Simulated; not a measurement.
# Zn2P2Ca, PBE with spin-orbit coupling: a self-consistent calculation at fixed positions

Program: an electronic-structure code (development build), plane waves with its own PAW datasets. The cell is a known structure type with other elements put in, at an estimated volume, with no exact symmetry. It was generated, and needn't be a real material.

## Input

Lengths are in Å, energies in eV and positions fractional. Keys for the starting density, mixing and convergence are left out.

```yaml
crystal:
  lattice:
    - [1.96086857, 3.4773698, 0.02969024]
    - [-2.04574213, 3.52637125, 0.01774893]
    - [0.02021425, 0.04636755, 6.80600944]
  atoms:
    - { symbol: Zn, position: [0.354125, 0.31923, 0.635562] }
    - { symbol: Zn, position: [0.654158, 0.688886, 0.376784] }
    - { symbol: P, position: [0.336168, 0.329759, 0.260465] }
    - { symbol: P, position: [0.661902, 0.673923, 0.750128] }
    - { symbol: Ca, position: [0.984203, 0.009393, 0.99264] }
kpoints:
  mp_grid: { grid: [5, 5, 3], shift: [0.5, 0.5, 0.5] }
magnetization:
  noncollinear: true
  spin_orbit: true
scf:
  occupations: { method: fermi_dirac }
hamiltonian:
  pseudopotentials: { kind: paw_fr }
  xc: pbe
basis:
  ecutwfc: 420
```

## Result

- Free energy: -9969.9704 eV per cell, -1993.9941 eV per atom (its zero depends on the PAW datasets)
- Energy extrapolated to zero smearing: -9969.9703 eV per cell
- Valence electrons: 44
- k-points at the start of the run: 38
- Spin: spinor wavefunctions, with every site's spin moment under 0.01 μB

Electrons near each atom are the smooth valence density's integral over a sphere (radii in Å: Zn 1.40, P 1.39, Ca 1.40). The spheres may overlap, only waves up to 11 Å⁻¹ are summed, and the values aren't ionic charges.

| Atom | Electrons |
|---|---|
| Zn 1 | 11.33 |
| Zn 2 | 11.32 |
| P 3 | 4.63 |
| P 4 | 4.67 |
| Ca 5 | 8.51 |

Long-wave Fourier components of the smooth valence density, as its integral over the cell times exp(-iG·r), in electrons:

| h k l | d, Å | Re | Im |
|---|---|---|---|
| 0 0 1 | 6.805 | -6.78 | 0.97 |
| 0 1 0 | 3.514 | -3.25 | -0.16 |
| 1 1 0 | 3.501 | -5.41 | 0.74 |
| 1 0 0 | 3.441 | -6.87 | 0.89 |
| 0 0 2 | 3.403 | 0.50 | 0.98 |
| 1 1 1 | 3.131 | 4.54 | 0.79 |
| 0 1 1 | 3.124 | 18.4 | -0.96 |
| 0 1 -1 | 3.120 | 2.57 | -0.61 |
| 1 1 -1 | 3.096 | 19.1 | -0.34 |
| 1 0 1 | 3.086 | 19.3 | -0.17 |
| 1 0 -1 | 3.056 | 5.81 | 0.40 |
| 1 1 2 | 2.457 | 18.7 | -1.15 |
| 0 1 2 | 2.446 | -7.55 | 1.44 |
| 0 1 -2 | 2.443 | 19.3 | 0.06 |

This state isn't known to be the ground state.
